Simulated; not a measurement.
# Ba2MgWF6, r2SCAN: a self-consistent calculation at fixed positions

Program: an electronic-structure code (development build), plane waves with its own PAW datasets. The cell is a known structure type with other elements put in, at an estimated volume. It was generated, and needn't be a real material.

## Input

Lengths are in Å, energies in eV and positions fractional. Keys for the starting density, mixing and convergence are left out.

```yaml
crystal:
  lattice:
    - [0.0, 4.152534, 4.152534]
    - [4.152534, 0.0, 4.152534]
    - [4.152534, 4.152534, 0.0]
  atoms:
    - { symbol: Ba, position: [0.25, 0.25, 0.25] }
    - { symbol: Ba, position: [0.75, 0.75, 0.75] }
    - { symbol: Mg, position: [0.0, 0.0, 0.0] }
    - { symbol: W, position: [0.5, 0.5, 0.5] }
    - { symbol: F, position: [0.73797, 0.26203, 0.26203] }
    - { symbol: F, position: [0.26203, 0.73797, 0.26203] }
    - { symbol: F, position: [0.26203, 0.73797, 0.73797] }
    - { symbol: F, position: [0.73797, 0.26203, 0.73797] }
    - { symbol: F, position: [0.26203, 0.26203, 0.73797] }
    - { symbol: F, position: [0.73797, 0.73797, 0.26203] }
kpoints:
  mp_grid: { grid: [4, 4, 4], shift: [0.0, 0.0, 0.0] }
magnetization:
  spin_polarized: false
scf:
  occupations: { method: fermi_dirac }
  lower_state_search: "off"
hamiltonian:
  pseudopotentials: { kind: paw }
  xc: r2scan
basis:
  ecutwfc: 500
```

## Result

- Free energy: -29114.9118 eV per cell, -2911.4912 eV per atom (its zero depends on the PAW datasets)
- Energy extrapolated to zero smearing: -29114.7452 eV per cell
- Valence electrons: 86
- k-points at the start of the run: 8
- Spin: not polarised

Electrons near each atom are the smooth valence density's integral over a sphere (radii in Å: Ba 1.40, Mg 1.40, W 1.40, F 0.96). The spheres may overlap, only waves up to 11 Å⁻¹ are summed, and the values aren't ionic charges.

| Atom | Electrons |
|---|---|
| Ba 1 | 7.45 |
| Ba 2 | 7.45 |
| Mg 3 | 9.09 |
| W 4 | 13.49 |
| F 5 | 6.81 |
| F 6 | 6.81 |
| F 7 | 6.81 |
| F 8 | 6.81 |
| F 9 | 6.81 |
| F 10 | 6.81 |

Long-wave Fourier components of the smooth valence density, as its integral over the cell times exp(-iG·r), in electrons:

| h k l | d, Å | Re | Im |
|---|---|---|---|
| 0 0 1 | 4.795 | -5.29 | 0.00 |
| 0 1 0 | 4.795 | -5.29 | 0.00 |
| 1 0 0 | 4.795 | -5.29 | 0.00 |
| 1 1 1 | 4.795 | -5.29 | 0.00 |
| 0 1 1 | 4.152 | 19.4 | 0.00 |
| 1 0 1 | 4.152 | 19.4 | 0.00 |
| 1 1 0 | 4.152 | 19.4 | 0.00 |
| 0 1 -1 | 2.936 | 10.3 | 0.00 |
| 1 0 -1 | 2.936 | 10.3 | 0.00 |
| 1 1 2 | 2.936 | 10.3 | 0.00 |
| 1 2 1 | 2.936 | 10.3 | 0.00 |
| 1 -1 0 | 2.936 | 10.3 | 0.00 |
| 2 1 1 | 2.936 | 10.3 | 0.00 |
| 0 1 2 | 2.504 | 1.24 | 0.00 |

This state isn't known to be the ground state.
